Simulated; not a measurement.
# Os8La4, r2SCAN: a self-consistent calculation at fixed positions

Program: an electronic-structure code (development build), plane waves with its own PAW datasets. The cell is a known structure type with other elements put in, then strained and with its atoms displaced. It was generated, and needn't be a real material.

## Input

Lengths are in Å, energies in eV and positions fractional. Keys for the starting density, mixing and convergence are left out.

```yaml
crystal:
  lattice:
    - [5.590059, -0.110497, -0.040966]
    - [-2.890723, 4.719769, 0.004388]
    - [-0.064552, -0.029285, 8.760719]
  atoms:
    - { symbol: Os, position: [0.003962, 0.989182, 0.003963] }
    - { symbol: Os, position: [0.995926, 0.01923, 0.497758] }
    - { symbol: La, position: [0.35003, 0.691429, 0.072248] }
    - { symbol: La, position: [0.67148, 0.340024, 0.56286] }
    - { symbol: La, position: [0.340817, 0.676607, 0.439232] }
    - { symbol: La, position: [0.66915, 0.322694, 0.943635] }
    - { symbol: Os, position: [0.832174, 0.671634, 0.239556] }
    - { symbol: Os, position: [0.182588, 0.851029, 0.745001] }
    - { symbol: Os, position: [0.321692, 0.145707, 0.252961] }
    - { symbol: Os, position: [0.16704, 0.336321, 0.744802] }
    - { symbol: Os, position: [0.854511, 0.17196, 0.248642] }
    - { symbol: Os, position: [0.672698, 0.836485, 0.757419] }
kpoints:
  mp_grid: { grid: [4, 4, 2], shift: [0.5, 0.0, 0.0] }
magnetization:
  spin_polarized: false
scf:
  occupations: { method: fermi_dirac }
  lower_state_search: "off"
hamiltonian:
  pseudopotentials: { kind: paw }
  xc: r2scan
basis:
  ecutwfc: 500
```

## Result

- Free energy: -116239.9196 eV per cell, -9686.6600 eV per atom (its zero depends on the PAW datasets)
- Energy extrapolated to zero smearing: -116239.7097 eV per cell
- Valence electrons: 172
- k-points at the start of the run: 16
- Spin: not polarised

Electrons near each atom are the smooth valence density's integral over a sphere (radii in Å: Os 1.40, La 1.40). The spheres may overlap, only waves up to 11 Å⁻¹ are summed, and the values aren't ionic charges.

| Atom | Electrons |
|---|---|
| Os 1 | 15.02 |
| Os 2 | 14.99 |
| La 3 | 8.44 |
| La 4 | 8.40 |
| La 5 | 8.42 |
| La 6 | 8.41 |
| Os 7 | 15.03 |
| Os 8 | 14.92 |
| Os 9 | 15.03 |
| Os 10 | 14.94 |
| Os 11 | 15.02 |
| Os 12 | 14.95 |

Long-wave Fourier components of the smooth valence density, as its integral over the cell times exp(-iG·r), in electrons:

| h k l | d, Å | Re | Im |
|---|---|---|---|
| 0 0 1 | 8.760 | 0.43 | -1.35 |
| 1 -1 0 | 4.879 | 23.8 | 1.10 |
| 1 0 0 | 4.709 | 24.4 | -0.93 |
| 0 1 0 | 4.662 | 27.5 | 0.09 |
| 0 0 2 | 4.380 | -29.9 | -3.09 |
| 1 -1 -1 | 4.280 | 11.7 | -1.95 |
| 1 -1 1 | 4.246 | -11.6 | -3.71 |
| 1 0 -1 | 4.176 | -11.7 | 4.36 |
| 0 1 -1 | 4.128 | 11.1 | 4.00 |
| 1 0 1 | 4.120 | 10.9 | -0.55 |
| 0 1 1 | 4.103 | -9.28 | 2.28 |
| 1 -1 -2 | 3.275 | 3.86 | -0.29 |
| 1 -1 2 | 3.244 | 0.82 | -0.25 |
| 1 0 -2 | 3.233 | 2.60 | 3.82 |

This state isn't known to be the ground state.
